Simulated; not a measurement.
# TeTi, PBE: a self-consistent calculation at fixed positions

Program: an electronic-structure code (development build), plane waves with its own PAW datasets. The cell is a known structure type with other elements put in, at an estimated volume. It was generated, and needn't be a real material.

## Input

Lengths are in Å, energies in eV and positions fractional. Keys for the starting density, mixing and convergence are left out.

```yaml
crystal:
  lattice:
    - [3.547066, 0.0, 0.0]
    - [0.0, 3.547066, 0.0]
    - [0.0, 0.0, 3.547066]
  atoms:
    - { symbol: Te, position: [0.5, 0.5, 0.5] }
    - { symbol: Ti, position: [0.0, 0.0, 0.0] }
kpoints:
  mp_grid: { grid: [5, 5, 5], shift: [0.0, 0.0, 0.0] }
magnetization:
  spin_polarized: false
scf:
  occupations: { method: fermi_dirac }
  lower_state_search: "off"
hamiltonian:
  pseudopotentials: { kind: paw }
  xc: pbe
basis:
  ecutwfc: 420
```

## Result

- Free energy: -9480.3989 eV per cell, -4740.1994 eV per atom (its zero depends on the PAW datasets)
- Energy extrapolated to zero smearing: -9480.3707 eV per cell
- Valence electrons: 28
- k-points at the start of the run: 10
- Spin: not polarised

Electrons near each atom are the smooth valence density's integral over a sphere (radii in Å: Te 1.40, Ti 1.40). The spheres may overlap, only waves up to 11 Å⁻¹ are summed, and the values aren't ionic charges.

| Atom | Electrons |
|---|---|
| Te 1 | 14.15 |
| Ti 2 | 10.60 |

Long-wave Fourier components of the smooth valence density, as its integral over the cell times exp(-iG·r), in electrons:

| h k l | d, Å | Re | Im |
|---|---|---|---|
| 0 0 1 | 3.547 | -2.52 | 0.00 |
| 0 1 0 | 3.547 | -2.52 | 0.00 |
| 1 0 0 | 3.547 | -2.52 | 0.00 |
| 0 1 1 | 2.508 | 14.1 | 0.00 |
| 0 1 -1 | 2.508 | 14.1 | 0.00 |
| 1 0 1 | 2.508 | 14.1 | 0.00 |
| 1 0 -1 | 2.508 | 14.1 | 0.00 |
| 1 1 0 | 2.508 | 14.1 | 0.00 |
| 1 -1 0 | 2.508 | 14.1 | 0.00 |
| 1 1 1 | 2.048 | -1.20 | 0.00 |
| 1 1 -1 | 2.048 | -1.20 | 0.00 |
| 1 -1 1 | 2.048 | -1.20 | 0.00 |
| 1 -1 -1 | 2.048 | -1.20 | 0.00 |
| 0 0 2 | 1.774 | 9.20 | 0.00 |

This state isn't known to be the ground state.
